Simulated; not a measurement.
# Fe2Sb6, LDA: a self-consistent calculation at fixed positions

Program: an electronic-structure code (development build), plane waves with its own PAW datasets. The cell is a known structure type with other elements put in, then strained and with its atoms displaced. It was generated, and needn't be a real material.

## Input

Lengths are in Å, energies in eV and positions fractional. Keys for the starting density, mixing and convergence are left out.

```yaml
crystal:
  lattice:
    - [3.772229, -0.051308, 0.001085]
    - [1.970824, -6.12045, -0.087847]
    - [-0.002882, -0.142265, -9.956071]
  atoms:
    - { symbol: Fe, position: [0.725263, 0.480642, 0.752087] }
    - { symbol: Fe, position: [0.23892, 0.512642, 0.247016] }
    - { symbol: Sb, position: [0.433512, 0.130347, 0.73385] }
    - { symbol: Sb, position: [0.56662, 0.871198, 0.255278] }
    - { symbol: Sb, position: [0.174128, 0.731609, 0.942416] }
    - { symbol: Sb, position: [0.800525, 0.264897, 0.44398] }
    - { symbol: Sb, position: [0.868132, 0.271179, 0.05703] }
    - { symbol: Sb, position: [0.127693, 0.725028, 0.557819] }
kpoints:
  mp_grid: { grid: [5, 3, 2], shift: [0.0, 0.0, 0.5] }
magnetization:
  spin_polarized: false
scf:
  occupations: { method: fermi_dirac }
  lower_state_search: "off"
hamiltonian:
  pseudopotentials: { kind: paw }
  xc: lda
basis:
  ecutwfc: 420
```

## Result

- Free energy: -46848.3421 eV per cell, -5856.0428 eV per atom (its zero depends on the PAW datasets)
- Energy extrapolated to zero smearing: -46848.1467 eV per cell
- Valence electrons: 122
- k-points at the start of the run: 15
- Spin: not polarised

Electrons near each atom are the smooth valence density's integral over a sphere (radii in Å: Fe 1.40, Sb 1.40). The spheres may overlap, only waves up to 11 Å⁻¹ are summed, and the values aren't ionic charges.

| Atom | Electrons |
|---|---|
| Fe 1 | 15.16 |
| Fe 2 | 15.14 |
| Sb 3 | 12.89 |
| Sb 4 | 12.88 |
| Sb 5 | 12.85 |
| Sb 6 | 12.86 |
| Sb 7 | 12.85 |
| Sb 8 | 12.85 |

Long-wave Fourier components of the smooth valence density, as its integral over the cell times exp(-iG·r), in electrons:

| h k l | d, Å | Re | Im |
|---|---|---|---|
| 0 0 1 | 9.953 | -1.43 | 0.13 |
| 0 1 0 | 6.091 | -17.8 | -0.77 |
| 0 1 1 | 5.263 | 2.02 | 0.48 |
| 0 1 -1 | 5.130 | -5.11 | 1.03 |
| 0 0 2 | 4.976 | -15.6 | -1.93 |
| 0 1 2 | 3.909 | 5.29 | -0.03 |
| 0 1 -2 | 3.801 | 9.43 | 0.47 |
| 1 1 0 | 3.631 | 15.2 | 2.51 |
| 1 0 0 | 3.575 | 2.05 | 0.69 |
| 1 1 1 | 3.419 | 8.66 | -2.71 |
| 1 1 -1 | 3.403 | -7.03 | -8.69 |
| 1 0 -1 | 3.375 | 7.49 | -1.18 |
| 1 0 1 | 3.354 | -2.83 | -5.34 |
| 0 0 3 | 3.318 | 2.52 | 0.57 |

This state isn't known to be the ground state.
